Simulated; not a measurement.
# Cs2Sc2Fe2Te6, a composed functional: a self-consistent calculation at fixed positions

Program: an electronic-structure code (development build), plane waves with its own PAW datasets. The cell is a known structure type with other elements put in, then strained and with its atoms displaced. It was generated, and needn't be a real material.

## Input

Lengths are in Å, energies in eV and positions fractional. Keys for the starting density, mixing and convergence are left out.

```yaml
crystal:
  lattice:
    - [4.380654, -0.013599, -0.073908]
    - [2.214806, -7.859971, -0.064382]
    - [0.193852, -0.039964, -11.511637]
  atoms:
    - { symbol: Cs, position: [0.737843, 0.51274, 0.746289] }
    - { symbol: Cs, position: [0.263113, 0.485878, 0.246335] }
    - { symbol: Sc, position: [0.039756, 0.011586, 0.481268] }
    - { symbol: Sc, position: [0.01136, 0.997249, 0.002781] }
    - { symbol: Fe, position: [0.456319, 0.063579, 0.723358] }
    - { symbol: Fe, position: [0.506244, 0.895892, 0.23624] }
    - { symbol: Te, position: [0.018273, 0.894309, 0.763475] }
    - { symbol: Te, position: [0.924279, 0.15822, 0.239999] }
    - { symbol: Te, position: [0.325849, 0.260033, 0.569344] }
    - { symbol: Te, position: [0.611986, 0.748235, 0.058612] }
    - { symbol: Te, position: [0.662344, 0.741213, 0.438013] }
    - { symbol: Te, position: [0.343476, 0.257377, 0.957539] }
kpoints:
  mp_grid: { grid: [4, 3, 2], shift: [0.5, 0.5, 0.0] }
magnetization:
  spin_polarized: false
scf:
  occupations: { method: fermi_dirac, width: 0.0578 }
  lower_state_search: "off"
hamiltonian:
  pseudopotentials: { kind: paw }
  xc: { exchange: { rpw86: 0.28, slater: 0.72 }, correlation: lyp }
basis:
  ecutwfc: 420
```

## Result

- Free energy: -65097.9986 eV per cell, -5424.8332 eV per atom (its zero depends on the PAW datasets)
- Energy extrapolated to zero smearing: -65097.8854 eV per cell
- Valence electrons: 168
- k-points at the start of the run: 12
- Spin: not polarised

Electrons near each atom are the smooth valence density's integral over a sphere (radii in Å: Cs 1.40, Sc 1.40, Fe 1.40, Te 1.40). The spheres may overlap, only waves up to 11 Å⁻¹ are summed, and the values aren't ionic charges.

| Atom | Electrons |
|---|---|
| Cs 1 | 6.67 |
| Cs 2 | 6.69 |
| Sc 3 | 9.32 |
| Sc 4 | 9.42 |
| Fe 5 | 15.56 |
| Fe 6 | 15.44 |
| Te 7 | 14.18 |
| Te 8 | 14.10 |
| Te 9 | 14.24 |
| Te 10 | 14.24 |
| Te 11 | 14.12 |
| Te 12 | 14.08 |

Long-wave Fourier components of the smooth valence density, as its integral over the cell times exp(-iG·r), in electrons:

| h k l | d, Å | Re | Im |
|---|---|---|---|
| 0 0 1 | 11.507 | 2.10 | -2.43 |
| 0 1 0 | 7.853 | 47.7 | -0.54 |
| 0 1 1 | 6.507 | 14.1 | 5.43 |
| 0 1 -1 | 6.466 | -12.0 | -1.85 |
| 0 0 2 | 5.753 | -9.35 | -8.46 |
| 0 1 2 | 4.656 | -19.9 | -4.61 |
| 0 1 -2 | 4.626 | -7.29 | 1.76 |
| 1 1 0 | 4.224 | -25.5 | -11.5 |
| 1 0 0 | 4.211 | -16.4 | -4.22 |
| 1 1 1 | 4.010 | -16.8 | -3.26 |
| 1 0 1 | 3.994 | 13.3 | 2.22 |
| 0 2 0 | 3.926 | -11.2 | 4.08 |
| 1 1 -1 | 3.922 | 26.8 | 4.14 |
| 1 0 -1 | 3.916 | -15.5 | -2.43 |

This state isn't known to be the ground state.
